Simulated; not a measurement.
# CuPt, RPBE: a self-consistent calculation at fixed positions

Program: an electronic-structure code (development build), plane waves with its own PAW datasets. The cell matches entry 5910049 of the Crystallography Open Database, at 0.982 times its volume per atom.

## Input

Lengths are in Å, energies in eV and positions fractional. Keys for the starting density, mixing and convergence are left out.

```yaml
crystal:
  lattice:
    - [3.747562, 0.0, 0.0]
    - [-0.035319, 3.747393, 0.0]
    - [-0.035319, -0.035657, 3.747224]
  atoms:
    - { symbol: Cu, position: [0.0, 0.0, 0.0] }
    - { symbol: Pt, position: [0.5, 0.5, 0.5] }
kpoints:
  mp_grid: { grid: [5, 5, 5], shift: [0.0, 0.0, 0.0] }
magnetization:
  spin_polarized: false
scf:
  occupations: { method: fermi_dirac }
  lower_state_search: "off"
hamiltonian:
  pseudopotentials: { kind: paw }
  xc: rpbe
basis:
  ecutwfc: 420
```

## Result

- Free energy: -19164.4005 eV per cell, -9582.2003 eV per atom (its zero depends on the PAW datasets)
- Energy extrapolated to zero smearing: -19164.3429 eV per cell
- Valence electrons: 37
- k-points at the start of the run: 19
- Spin: not polarised

Electrons near each atom are the smooth valence density's integral over a sphere (radii in Å: Cu 1.40, Pt 1.40). The spheres may overlap, only waves up to 11 Å⁻¹ are summed, and the values aren't ionic charges.

| Atom | Electrons |
|---|---|
| Cu 1 | 17.86 |
| Pt 2 | 16.46 |

Long-wave Fourier components of the smooth valence density, as its integral over the cell times exp(-iG·r), in electrons:

| h k l | d, Å | Re | Im |
|---|---|---|---|
| 0 1 0 | 3.747 | 2.91 | 0.00 |
| 1 0 0 | 3.747 | 2.91 | 0.00 |
| 0 0 1 | 3.747 | 2.91 | 0.00 |
| 1 -1 0 | 2.662 | 23.3 | 0.00 |
| 0 1 -1 | 2.662 | 23.3 | 0.00 |
| 1 0 -1 | 2.662 | 23.3 | 0.00 |
| 0 1 1 | 2.637 | 23.1 | 0.00 |
| 1 0 1 | 2.637 | 23.1 | 0.00 |
| 1 1 0 | 2.637 | 23.1 | 0.00 |
| 1 1 -1 | 2.170 | 4.80 | 0.00 |
| 1 -1 1 | 2.170 | 4.80 | 0.00 |
| 1 -1 -1 | 2.170 | 4.80 | 0.00 |
| 1 1 1 | 2.143 | 4.84 | 0.00 |
| 0 2 0 | 1.874 | 16.6 | 0.00 |

This state isn't known to be the ground state.
